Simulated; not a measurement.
# Mg2C2O6, a composed functional: a self-consistent calculation at fixed positions

Program: an electronic-structure code (development build), plane waves with its own PAW datasets. The cell matches entry 9000971 of the Crystallography Open Database, at 1.049 times its volume per atom.

## Input

Lengths are in Å, energies in eV and positions fractional. Keys for the starting density, mixing and convergence are left out.

```yaml
crystal:
  lattice:
    - [2.35446749, 1.3593532, 5.08618824]
    - [-2.35446749, 1.3593532, 5.08618824]
    - [0.0, -2.71870641, 5.08618824]
  atoms:
    - { symbol: Mg, position: [0.0, 0.0, 0.0] }
    - { symbol: Mg, position: [0.5, 0.5, 0.5] }
    - { symbol: C, position: [0.25, 0.25, 0.25] }
    - { symbol: C, position: [0.75, 0.75, 0.75] }
    - { symbol: O, position: [0.5278, 0.9722, 0.25] }
    - { symbol: O, position: [0.25, 0.5278, 0.9722] }
    - { symbol: O, position: [0.9722, 0.25, 0.5278] }
    - { symbol: O, position: [0.4722, 0.0278, 0.75] }
    - { symbol: O, position: [0.75, 0.4722, 0.0278] }
    - { symbol: O, position: [0.0278, 0.75, 0.4722] }
kpoints:
  mp_grid: { grid: [5, 5, 5], shift: [0.0, 0.0, 0.0] }
magnetization:
  spin_polarized: false
scf:
  occupations: { method: fermi_dirac, width: 0.029 }
  lower_state_search: "off"
hamiltonian:
  pseudopotentials: { kind: paw }
  xc: { exchange: rpw86, correlation: lyp }
basis:
  ecutwfc: 420
```

## Result

- Free energy: -7827.8404 eV per cell, -782.7840 eV per atom (its zero depends on the PAW datasets)
- Energy extrapolated to zero smearing: -7827.8404 eV per cell
- Valence electrons: 64
- k-points at the start of the run: 19
- Spin: not polarised

Electrons near each atom are the smooth valence density's integral over a sphere (radii in Å: Mg 1.40, C 1.06, O 0.95). The spheres may overlap, only waves up to 11 Å⁻¹ are summed, and the values aren't ionic charges.

| Atom | Electrons |
|---|---|
| Mg 1 | 9.35 |
| Mg 2 | 9.35 |
| C 3 | 5.68 |
| C 4 | 5.68 |
| O 5 | 5.97 |
| O 6 | 5.97 |
| O 7 | 5.97 |
| O 8 | 5.97 |
| O 9 | 5.97 |
| O 10 | 5.97 |

Long-wave Fourier components of the smooth valence density, as its integral over the cell times exp(-iG·r), in electrons:

| h k l | d, Å | Re | Im |
|---|---|---|---|
| 0 1 1 | 3.596 | 4.07 | 0.00 |
| 1 1 0 | 3.596 | 4.07 | 0.00 |
| 1 0 1 | 3.596 | 4.07 | 0.00 |
| 1 2 1 | 2.786 | 22.9 | 0.00 |
| 1 1 2 | 2.786 | 22.9 | 0.00 |
| 2 1 1 | 2.786 | 22.9 | 0.00 |
| 2 2 2 | 2.543 | -14.1 | 0.00 |
| 0 1 -1 | 2.354 | 5.96 | 0.00 |
| 1 0 -1 | 2.354 | 5.96 | 0.00 |
| 1 -1 0 | 2.354 | 5.96 | 0.00 |
| 0 2 1 | 2.137 | 15.5 | 0.00 |
| 1 2 0 | 2.137 | -15.5 | 0.00 |
| 2 0 1 | 2.137 | -15.5 | 0.00 |
| 2 1 0 | 2.137 | 15.5 | 0.00 |

This state isn't known to be the ground state.
